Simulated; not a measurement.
# Zn2LiRu, a composed functional: a self-consistent calculation at fixed positions

Program: an electronic-structure code (development build), plane waves with its own PAW datasets. The cell is a known structure type with other elements put in, then strained and with its atoms displaced. It was generated, and needn't be a real material.

## Input

Lengths are in Å, energies in eV and positions fractional. Keys for the starting density, mixing and convergence are left out.

```yaml
crystal:
  lattice:
    - [-0.012951, 2.910483, 2.827275]
    - [2.914625, -0.006128, 2.820453]
    - [2.916897, 2.905933, -0.0084]
  atoms:
    - { symbol: Zn, position: [0.249366, 0.233282, 0.254343] }
    - { symbol: Zn, position: [0.744234, 0.747802, 0.763831] }
    - { symbol: Li, position: [0.998462, 0.987387, 0.007842] }
    - { symbol: Ru, position: [0.508453, 0.494496, 0.495741] }
kpoints:
  mp_grid: { grid: [3, 3, 3], shift: [0, 0, 0] }
magnetization:
  spin_polarized: false
scf:
  occupations: { method: fermi_dirac, width: 0.0275 }
hamiltonian:
  pseudopotentials: { kind: paw }
  xc:
    exchange: pbe
    correlation: pbe
    exx: { coeff: 0.48, omega: 0.102 }
basis:
  ecutwfc: 420
```

## Result

The hybrid ran on the mesh above. Its free energy and density were then corrected to a 5×5×5 mesh, by adding the change that a PBE run showed between the two meshes.

- Free energy: -12724.9934 eV per cell, -3181.2484 eV per atom (its zero depends on the PAW datasets)
- Valence electrons: 43
- k-points at the start of the run: 14
- Spin: not polarised

Electrons near each atom are the smooth valence density's integral over a sphere (radii in Å: Zn 1.40, Li 1.40, Ru 1.40). The spheres may overlap, only waves up to 11 Å⁻¹ are summed, and the values aren't ionic charges.

| Atom | Electrons |
|---|---|
| Zn 1 | 11.68 |
| Zn 2 | 11.68 |
| Li 3 | 3.39 |
| Ru 4 | 15.53 |

Long-wave Fourier components of the smooth valence density, as its integral over the cell times exp(-iG·r), in electrons:

| h k l | d, Å | Re | Im |
|---|---|---|---|
| 1 0 0 | 3.342 | -8.93 | 0.60 |
| 0 0 1 | 3.335 | -8.10 | -0.43 |
| 0 1 0 | 3.331 | -7.80 | -0.15 |
| 1 1 1 | 3.322 | -9.68 | -0.03 |
| 0 1 1 | 2.922 | -5.29 | 0.61 |
| 1 0 1 | 2.911 | -5.31 | 0.29 |
| 1 1 0 | 2.828 | -5.31 | -1.32 |
| 1 -1 0 | 2.066 | 20.7 | -1.15 |
| 1 1 2 | 2.059 | 20.7 | -0.26 |
| 1 0 -1 | 2.038 | 20.4 | 0.62 |
| 0 1 -1 | 2.029 | 20.3 | 1.75 |
| 2 1 1 | 2.028 | 20.4 | 0.36 |
| 1 2 1 | 2.027 | 20.3 | 1.49 |
| 1 -1 -1 | 1.760 | -2.06 | 0.50 |

This state isn't known to be the ground state.
